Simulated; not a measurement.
# Sb2Ca, LDA: a self-consistent calculation at fixed positions

Program: an electronic-structure code (development build), plane waves with its own PAW datasets. The cell is a known structure type with other elements put in, then strained and with its atoms displaced. It was generated, and needn't be a real material.

## Input

Lengths are in Å, energies in eV and positions fractional. Keys for the starting density, mixing and convergence are left out.

```yaml
crystal:
  lattice:
    - [1.820788, 3.045404, -0.017437]
    - [1.547785, -2.887779, 0.038073]
    - [-0.048395, 0.075164, -7.819778]
  atoms:
    - { symbol: Sb, position: [0.477775, 0.096635, 0.664467] }
    - { symbol: Sb, position: [0.065745, 0.55524, 0.350472] }
    - { symbol: Ca, position: [0.959881, 0.98246, 0.02485] }
kpoints:
  mp_grid: { grid: [6, 6, 3], shift: [0.5, 0.0, 0.0] }
magnetization:
  spin_polarized: false
scf:
  occupations: { method: fermi_dirac }
  lower_state_search: "off"
hamiltonian:
  pseudopotentials: { kind: paw }
  xc: lda
basis:
  ecutwfc: 420
```

## Result

- Free energy: -14444.5559 eV per cell, -4814.8520 eV per atom (its zero depends on the PAW datasets)
- Energy extrapolated to zero smearing: -14444.5286 eV per cell
- Valence electrons: 40
- k-points at the start of the run: 54
- Spin: not polarised

Electrons near each atom are the smooth valence density's integral over a sphere (radii in Å: Sb 1.40, Ca 1.40). The spheres may overlap, only waves up to 11 Å⁻¹ are summed, and the values aren't ionic charges.

| Atom | Electrons |
|---|---|
| Sb 1 | 13.06 |
| Sb 2 | 13.12 |
| Ca 3 | 8.59 |

Long-wave Fourier components of the smooth valence density, as its integral over the cell times exp(-iG·r), in electrons:

| h k l | d, Å | Re | Im |
|---|---|---|---|
| 0 0 1 | 7.818 | -6.25 | -0.69 |
| 0 0 2 | 3.909 | -1.96 | -1.32 |
| 1 0 0 | 3.043 | 4.86 | -3.43 |
| 1 -1 0 | 2.957 | -9.71 | -4.60 |
| 1 0 -1 | 2.838 | 6.35 | 18.2 |
| 1 0 1 | 2.834 | 3.30 | -10.3 |
| 0 1 0 | 2.810 | 4.28 | -1.34 |
| 1 -1 1 | 2.784 | 18.5 | 3.93 |
| 1 -1 -1 | 2.747 | 7.59 | 2.59 |
| 0 1 -1 | 2.662 | -0.15 | -9.63 |
| 0 1 1 | 2.627 | 12.0 | 12.0 |
| 0 0 3 | 2.606 | 19.4 | -4.36 |
| 1 0 -2 | 2.404 | 3.35 | -8.72 |
| 1 0 2 | 2.399 | 7.76 | 13.6 |

This state isn't known to be the ground state.
